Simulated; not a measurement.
# CuBr3Cs, PBE +U: a self-consistent calculation at fixed positions

Program: an electronic-structure code (development build), plane waves with its own PAW datasets. The cell is a known structure type with other elements put in, at an estimated volume. It was generated, and needn't be a real material.

## Input

Lengths are in Å, energies in eV and positions fractional. Keys for the starting density, mixing and convergence are left out.

```yaml
crystal:
  lattice:
    - [5.22434525, 0.0, 0.0]
    - [0.0, 5.22434525, 0.0]
    - [0.0, 0.0, 5.22434525]
  atoms:
    - { symbol: Cu, position: [0.0, 0.0, 0.0], spin: 1.0 }
    - { symbol: Br, position: [0.5, 0.0, 0.0] }
    - { symbol: Br, position: [0.0, 0.5, 0.0] }
    - { symbol: Br, position: [0.0, 0.0, 0.5] }
    - { symbol: Cs, position: [0.5, 0.5, 0.5] }
kpoints:
  mp_grid: { grid: [4, 4, 4], shift: [0.0, 0.0, 0.0] }
magnetization:
  spin_polarized: true
scf:
  occupations: { method: fermi_dirac }
hamiltonian:
  pseudopotentials: { kind: paw }
  xc: pbe
  hubbard:
    sites: [{ species: Cu, l: d, u_eff: 4.09 }]
    projectors: all-electron-ortho-atomic
basis:
  ecutwfc: 420
```

## Result

- Free energy: -20649.3074 eV per cell, -4129.8615 eV per atom (its zero depends on the PAW datasets)
- Energy extrapolated to zero smearing: -20649.2454 eV per cell
- Valence electrons: 49
- k-points at the start of the run: 10
- Spin: collinear, with every site's spin moment under 0.01 μB

Electrons near each atom are the smooth valence density's integral over a sphere (radii in Å: Cu 1.40, Br 1.40, Cs 1.40). The spheres may overlap, only waves up to 11 Å⁻¹ are summed, and the values aren't ionic charges.

| Atom | Electrons |
|---|---|
| Cu 1 | 18.26 |
| Br 2 | 6.04 |
| Br 3 | 6.04 |
| Br 4 | 6.04 |
| Cs 5 | 6.65 |

Eigenvalues of the Hubbard occupation matrices (spin up; spin down):

- Cu 1 3d: 0.94 0.94 1.00 1.00 1.00; 0.94 0.94 1.00 1.00 1.00

Long-wave Fourier components of the smooth valence density, as the integral over the cell of the density times exp(-iG·r), in electrons:

| h k l | d, Å | Re | Im |
|---|---|---|---|
| 0 0 1 | 5.224 | 16.3 | 0.00 |
| 0 1 0 | 5.224 | 16.3 | 0.00 |
| 1 0 0 | 5.224 | 16.3 | 0.00 |
| 0 1 1 | 3.694 | 16.0 | 0.00 |
| 0 1 -1 | 3.694 | 16.0 | 0.00 |
| 1 0 1 | 3.694 | 16.0 | 0.00 |
| 1 0 -1 | 3.694 | 16.0 | 0.00 |
| 1 1 0 | 3.694 | 16.0 | 0.00 |
| 1 -1 0 | 3.694 | 16.0 | 0.00 |
| 1 1 1 | 3.016 | 2.91 | 0.00 |
| 1 1 -1 | 3.016 | 2.91 | 0.00 |
| 1 -1 1 | 3.016 | 2.91 | 0.00 |
| 1 -1 -1 | 3.016 | 2.91 | 0.00 |
| 0 0 2 | 2.612 | 22.0 | 0.00 |

This state isn't known to be the ground state.
